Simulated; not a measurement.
# Ir6C6Mo3, r2SCAN: a self-consistent calculation at fixed positions

Program: an electronic-structure code (development build), plane waves with its own PAW datasets. The cell is a known structure type with other elements put in, at an estimated volume. It was generated, and needn't be a real material.

## Input

Lengths are in Å, energies in eV and positions fractional. Keys for the starting density, mixing and convergence are left out.

```yaml
crystal:
  lattice:
    - [5.786032, 0.0, 0.0]
    - [-2.893016, 5.010852, 0.0]
    - [0.0, 0.0, 6.154552]
  atoms:
    - { symbol: Ir, position: [0.135, 0.0, 0.1667] }
    - { symbol: Ir, position: [0.0, 0.135, 0.83337] }
    - { symbol: Ir, position: [0.865, 0.865, 0.50003] }
    - { symbol: Ir, position: [0.5198, 0.0, 0.6667] }
    - { symbol: Ir, position: [0.0, 0.5198, 0.33337] }
    - { symbol: Ir, position: [0.4802, 0.4802, 3.0e-05] }
    - { symbol: C, position: [0.2279, 0.8875, 0.4581] }
    - { symbol: C, position: [0.1125, 0.3404, 0.12477] }
    - { symbol: C, position: [0.6596, 0.7721, 0.79143] }
    - { symbol: C, position: [0.8875, 0.2279, 0.5419] }
    - { symbol: C, position: [0.3404, 0.1125, 0.87523] }
    - { symbol: C, position: [0.7721, 0.6596, 0.20857] }
    - { symbol: Mo, position: [0.6034, 0.0, 0.1667] }
    - { symbol: Mo, position: [0.0, 0.6034, 0.83337] }
    - { symbol: Mo, position: [0.3966, 0.3966, 0.50003] }
kpoints:
  mp_grid: { grid: [4, 4, 3], shift: [0.0, 0.0, 0.0] }
magnetization:
  spin_polarized: false
scf:
  occupations: { method: fermi_dirac }
  lower_state_search: "off"
hamiltonian:
  pseudopotentials: { kind: paw }
  xc: r2scan
basis:
  ecutwfc: 500
```

## Result

- Free energy: -88091.1229 eV per cell, -5872.7415 eV per atom (its zero depends on the PAW datasets)
- Energy extrapolated to zero smearing: -88090.9210 eV per cell
- Valence electrons: 168
- k-points at the start of the run: 10
- Spin: not polarised

Electrons near each atom are the smooth valence density's integral over a sphere (radii in Å: Ir 1.40, C 1.06, Mo 1.40). The spheres may overlap, only waves up to 11 Å⁻¹ are summed, and the values aren't ionic charges.

| Atom | Electrons |
|---|---|
| Ir 1 | 17.01 |
| Ir 2 | 17.01 |
| Ir 3 | 17.01 |
| Ir 4 | 16.84 |
| Ir 5 | 16.84 |
| Ir 6 | 16.84 |
| C 7 | 4.14 |
| C 8 | 4.14 |
| C 9 | 4.14 |
| C 10 | 4.14 |
| C 11 | 4.14 |
| C 12 | 4.14 |
| Mo 13 | 12.40 |
| Mo 14 | 12.40 |
| Mo 15 | 12.39 |

Long-wave Fourier components of the smooth valence density, as its integral over the cell times exp(-iG·r), in electrons:

| h k l | d, Å | Re | Im |
|---|---|---|---|
| 0 1 0 | 5.011 | 14.3 | 0.00 |
| 1 0 0 | 5.011 | 14.3 | 0.00 |
| 1 -1 0 | 5.011 | 14.3 | 0.00 |
| 0 1 1 | 3.886 | 0.79 | -1.37 |
| 0 1 -1 | 3.886 | -8.39 | -14.5 |
| 1 0 1 | 3.886 | -8.39 | -14.5 |
| 1 0 -1 | 3.886 | 0.79 | -1.37 |
| 1 -1 1 | 3.886 | -1.58 | 0.00 |
| 1 -1 -1 | 3.886 | 16.8 | 0.00 |
| 1 1 0 | 2.893 | -12.8 | 9.67 |
| 1 -2 0 | 2.893 | -12.8 | 9.67 |
| 2 -1 0 | 2.893 | -12.8 | -9.67 |
| 0 1 2 | 2.622 | -14.6 | -25.2 |
| 0 1 -2 | 2.622 | -12.8 | 22.2 |

This state isn't known to be the ground state.
